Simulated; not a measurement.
# H4C2Se2, LC-ωPBE: a self-consistent calculation at fixed positions

Program: an electronic-structure code (development build), plane waves with its own PAW datasets. The cell is a known structure type with other elements put in, at an estimated volume. It was generated, and needn't be a real material.

## Input

Lengths are in Å, energies in eV and positions fractional. Keys for the starting density, mixing and convergence are left out.

```yaml
crystal:
  lattice:
    - [1.478812, 2.561377, 0.0]
    - [-1.478812, 2.561377, 0.0]
    - [0.0, 0.0, 10.319437]
  atoms:
    - { symbol: H, position: [0.33333, 0.33334, 0.099] }
    - { symbol: H, position: [0.66666, 0.66667, 0.599] }
    - { symbol: H, position: [0.33333, 0.33334, 0.401] }
    - { symbol: H, position: [0.66667, 0.66667, 0.901] }
    - { symbol: C, position: [0.0, 0.0, 0.0] }
    - { symbol: C, position: [0.0, 0.0, 0.5] }
    - { symbol: Se, position: [0.66667, 0.66666, 0.25] }
    - { symbol: Se, position: [0.33334, 0.33333, 0.75] }
kpoints:
  mp_grid: { grid: [5, 5, 1], shift: [0, 0, 0] }
magnetization:
  spin_polarized: false
scf:
  occupations: { method: cold, width: 0.0338 }
hamiltonian:
  pseudopotentials: { kind: paw }
  xc: lc_wpbe
basis:
  ecutwfc: 420
```

## Result

The hybrid ran on the mesh above. Its free energy and density were then corrected to a 7×7×2 mesh, by adding the change that a PBE run showed between the two meshes.

- Free energy: -11483.4016 eV per cell, -1435.4252 eV per atom (its zero depends on the PAW datasets)
- Valence electrons: 44
- k-points at the start of the run: 5
- Spin: not polarised

Electrons near each atom are the smooth valence density's integral over a sphere (radii in Å: H 0.66, C 1.06, Se 1.40). The spheres may overlap, only waves up to 11 Å⁻¹ are summed, and the values aren't ionic charges.

| Atom | Electrons |
|---|---|
| H 1 | 0.46 |
| H 2 | 0.46 |
| H 3 | 0.46 |
| H 4 | 0.46 |
| C 5 | 2.94 |
| C 6 | 2.94 |
| Se 7 | 14.72 |
| Se 8 | 14.72 |

Long-wave Fourier components of the smooth valence density, as the integral over the cell of the density times exp(-iG·r), in electrons:

| h k l | d, Å | Re | Im |
|---|---|---|---|
| 0 0 2 | 5.160 | -19.9 | 0.00 |
| 0 0 4 | 2.580 | 21.2 | 0.00 |
| 0 1 0 | 2.561 | -7.29 | 0.00 |
| 1 0 0 | 2.561 | -7.29 | 0.00 |
| 1 1 0 | 2.561 | -7.29 | 0.00 |
| 0 1 1 | 2.486 | 15.4 | 0.00 |
| 0 1 -1 | 2.486 | -15.4 | 0.00 |
| 1 0 1 | 2.486 | 15.4 | 0.00 |
| 1 0 -1 | 2.486 | -15.4 | 0.00 |
| 1 1 1 | 2.486 | -15.4 | 0.00 |
| 1 1 -1 | 2.486 | 15.4 | 0.00 |
| 0 1 2 | 2.294 | 11.2 | 0.00 |
| 0 1 -2 | 2.294 | 11.2 | 0.00 |
| 1 0 2 | 2.294 | 11.2 | 0.00 |

This state isn't known to be the ground state.
